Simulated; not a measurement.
# MoGe2, r2SCAN: a self-consistent calculation at fixed positions

Program: an electronic-structure code (development build), plane waves with its own PAW datasets. The cell is a known structure type with other elements put in, at an estimated volume. It was generated, and needn't be a real material.

## Input

Lengths are in Å, energies in eV and positions fractional. Keys for the starting density, mixing and convergence are left out.

```yaml
crystal:
  lattice:
    - [0.0, 3.274294, 0.0]
    - [3.274294, 0.0, 0.0]
    - [1.637147, 1.637147, -4.3986]
  atoms:
    - { symbol: Mo, position: [0.0, 0.0, 0.0] }
    - { symbol: Ge, position: [0.333, 0.333, 0.334] }
    - { symbol: Ge, position: [0.667, 0.667, 0.666] }
kpoints:
  mp_grid: { grid: [6, 6, 4], shift: [0.0, 0.0, 0.0] }
magnetization:
  spin_polarized: false
scf:
  occupations: { method: fermi_dirac }
  lower_state_search: "off"
hamiltonian:
  pseudopotentials: { kind: paw }
  xc: r2scan
basis:
  ecutwfc: 500
```

## Result

- Free energy: -13573.4319 eV per cell, -4524.4773 eV per atom (its zero depends on the PAW datasets)
- Energy extrapolated to zero smearing: -13573.4096 eV per cell
- Valence electrons: 42
- k-points at the start of the run: 47
- Spin: not polarised

Electrons near each atom are the smooth valence density's integral over a sphere (radii in Å: Mo 1.40, Ge 1.40). The spheres may overlap, only waves up to 11 Å⁻¹ are summed, and the values aren't ionic charges.

| Atom | Electrons |
|---|---|
| Mo 1 | 12.64 |
| Ge 2 | 13.16 |
| Ge 3 | 13.16 |

Long-wave Fourier components of the smooth valence density, as its integral over the cell times exp(-iG·r), in electrons:

| h k l | d, Å | Re | Im |
|---|---|---|---|
| 0 0 1 | 4.399 | -1.13 | 0.00 |
| 0 1 0 | 3.069 | -1.87 | 0.00 |
| 0 1 1 | 3.069 | -1.87 | 0.00 |
| 1 0 0 | 3.069 | -1.87 | 0.00 |
| 1 0 1 | 3.069 | -1.87 | 0.00 |
| 1 1 1 | 2.315 | 21.8 | 0.00 |
| 1 -1 0 | 2.315 | 21.8 | 0.00 |
| 0 0 2 | 2.199 | -2.73 | 0.00 |
| 0 1 2 | 2.184 | 20.6 | 0.00 |
| 0 1 -1 | 2.184 | 20.6 | 0.00 |
| 1 0 2 | 2.184 | 20.6 | 0.00 |
| 1 0 -1 | 2.184 | 20.6 | 0.00 |
| 1 1 0 | 2.049 | -3.00 | 0.00 |
| 1 1 2 | 2.049 | -3.00 | 0.00 |

This state isn't known to be the ground state.
